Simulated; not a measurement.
# Si6Cr6Ho3, a composed functional: a self-consistent calculation at fixed positions

Program: an electronic-structure code (development build), plane waves with its own PAW datasets. The cell is a slab in vacuum. It was generated, and needn't be a real material.

## Input

Lengths are in Å, energies in eV and positions fractional. Keys for the starting density, mixing and convergence are left out.

```yaml
crystal:
  lattice:
    - [3.949537, 0.0, 0.0]
    - [2.062842, 5.007385, 0.0]
    - [0.0, 0.0, 27.10070087]
  atoms:
    - { symbol: Si, position: [0.242474, 0.518784, 0.41696477] }
    - { symbol: Si, position: [0.07307, 0.80725, 0.55063455] }
    - { symbol: Si, position: [0.927464, 0.111764, 0.68635498] }
    - { symbol: Si, position: [0.591501, 0.804958, 0.31364503] }
    - { symbol: Si, position: [0.441441, 0.097232, 0.44926003] }
    - { symbol: Si, position: [0.284908, 0.412389, 0.58243834] }
    - { symbol: Cr, position: [0.211932, 0.574572, 0.33105659] }
    - { symbol: Cr, position: [0.035721, 0.885455, 0.46613382] }
    - { symbol: Cr, position: [0.890286, 0.183583, 0.60065833] }
    - { symbol: Cr, position: [0.637577, 0.732563, 0.39943141] }
    - { symbol: Cr, position: [0.451651, 0.030675, 0.53212111] }
    - { symbol: Cr, position: [0.310386, 0.328397, 0.67095488] }
    - { symbol: Ho, position: [0.919921, 0.155158, 0.36539536] }
    - { symbol: Ho, position: [0.770064, 0.448768, 0.49835002] }
    - { symbol: Ho, position: [0.588852, 0.759593, 0.6346139] }
kpoints:
  mp_grid: { grid: [5, 4, 1], shift: [0.5, 0.5, 0.0] }
magnetization:
  spin_polarized: false
scf:
  occupations: { method: fermi_dirac }
  lower_state_search: "off"
hamiltonian:
  pseudopotentials: { kind: paw }
  xc: { exchange: { slater: 0.28, pbe: 0.72 }, correlation: pbesol }
efield:
  axis: 3
  dipole_correction: true
  amplitude: 0.228
basis:
  ecutwfc: 420
```

## Result

- Free energy: -57654.2219 eV per cell, -3843.6148 eV per atom (its zero depends on the PAW datasets)
- Energy extrapolated to zero smearing: -57653.0416 eV per cell
- Valence electrons: 171
- k-points at the start of the run: 10
- Spin: not polarised

Electrons near each atom are the smooth valence density's integral over a sphere (radii in Å: Si 1.40, Cr 1.40, Ho 1.40). The spheres may overlap, only waves up to 11 Å⁻¹ are summed, and the values aren't ionic charges.

| Atom | Electrons |
|---|---|
| Si 1 | 4.16 |
| Si 2 | 4.18 |
| Si 3 | 3.55 |
| Si 4 | 3.49 |
| Si 5 | 4.23 |
| Si 6 | 4.10 |
| Cr 7 | 13.51 |
| Cr 8 | 14.02 |
| Cr 9 | 13.86 |
| Cr 10 | 13.96 |
| Cr 11 | 13.93 |
| Cr 12 | 13.50 |
| Ho 13 | 19.06 |
| Ho 14 | 19.13 |
| Ho 15 | 19.06 |

Long-wave Fourier components of the smooth valence density, as its integral over the cell times exp(-iG·r), in electrons:

| h k l | d, Å | Re | Im |
|---|---|---|---|
| 0 0 1 | 27.101 | -129 | -0.34 |
| 0 0 2 | 13.550 | 38.9 | 0.91 |
| 0 0 3 | 9.034 | 28.5 | -1.45 |
| 0 0 4 | 6.775 | -33.9 | 1.44 |
| 0 0 5 | 5.420 | -3.39 | -0.86 |
| 0 1 0 | 5.007 | 3.57 | -0.41 |
| 0 1 1 | 4.924 | 3.30 | 2.30 |
| 0 1 -1 | 4.924 | -14.9 | -3.49 |
| 0 1 2 | 4.697 | -0.87 | -1.10 |
| 0 1 -2 | 4.697 | 18.2 | 5.17 |
| 0 0 6 | 4.517 | 37.8 | 0.42 |
| 0 1 3 | 4.380 | 0.02 | 0.64 |
| 0 1 -3 | 4.380 | -10.8 | -2.77 |
| 0 1 4 | 4.027 | -13.0 | -4.60 |

This state isn't known to be the ground state.
